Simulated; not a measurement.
# Ca2H2Br2, a composed functional: a self-consistent calculation at fixed positions

Program: an electronic-structure code (development build), plane waves with its own PAW datasets. The cell is a known structure type with other elements put in, at an estimated volume. It was generated, and needn't be a real material.

## Input

Lengths are in Å, energies in eV and positions fractional. Keys for the starting density, mixing and convergence are left out.

```yaml
crystal:
  lattice:
    - [3.928209, 0.0, 0.0]
    - [0.0, 3.928209, 0.0]
    - [0.0, 0.0, 6.998557]
  atoms:
    - { symbol: Ca, position: [0.0, 0.5, 0.146] }
    - { symbol: Ca, position: [0.5, 0.0, 0.854] }
    - { symbol: H, position: [0.0, 0.0, 0.0] }
    - { symbol: H, position: [0.5, 0.5, 0.0] }
    - { symbol: Br, position: [0.0, 0.5, 0.695] }
    - { symbol: Br, position: [0.5, 0.0, 0.305] }
kpoints:
  mp_grid: { grid: [5, 5, 3], shift: [0.5, 0.5, 0.0] }
magnetization:
  spin_polarized: false
scf:
  occupations: { method: fermi_dirac }
  lower_state_search: "off"
hamiltonian:
  pseudopotentials: { kind: paw }
  xc: { exchange: { pbe: 0.42, rpw86: 0.58 }, correlation: pbesol }
basis:
  ecutwfc: 420
```

## Result

- Free energy: -9322.1470 eV per cell, -1553.6912 eV per atom (its zero depends on the PAW datasets)
- Energy extrapolated to zero smearing: -9322.1470 eV per cell
- Valence electrons: 36
- k-points at the start of the run: 12
- Spin: not polarised

Electrons near each atom are the smooth valence density's integral over a sphere (radii in Å: Ca 1.40, H 0.66, Br 1.40). The spheres may overlap, only waves up to 11 Å⁻¹ are summed, and the values aren't ionic charges.

| Atom | Electrons |
|---|---|
| Ca 1 | 8.52 |
| Ca 2 | 8.52 |
| H 3 | 0.72 |
| H 4 | 0.72 |
| Br 5 | 6.16 |
| Br 6 | 6.16 |

Long-wave Fourier components of the smooth valence density, as its integral over the cell times exp(-iG·r), in electrons:

| h k l | d, Å | Re | Im |
|---|---|---|---|
| 0 0 1 | 6.999 | 8.48 | 0.00 |
| 0 0 2 | 3.499 | -7.09 | 0.00 |
| 0 1 1 | 3.425 | 0.00 | 3.06 |
| 0 1 -1 | 3.425 | 0.00 | -3.06 |
| 1 0 1 | 3.425 | 0.00 | -3.06 |
| 1 0 -1 | 3.425 | 0.00 | 3.06 |
| 1 1 0 | 2.778 | -13.8 | 0.00 |
| 1 -1 0 | 2.778 | -13.8 | 0.00 |
| 0 1 2 | 2.613 | 0.00 | 12.4 |
| 0 1 -2 | 2.613 | 0.00 | -12.4 |
| 1 0 2 | 2.613 | 0.00 | -12.4 |
| 1 0 -2 | 2.613 | 0.00 | 12.4 |
| 1 1 1 | 2.582 | -3.14 | 0.00 |
| 1 1 -1 | 2.582 | -3.14 | 0.00 |

This state isn't known to be the ground state.
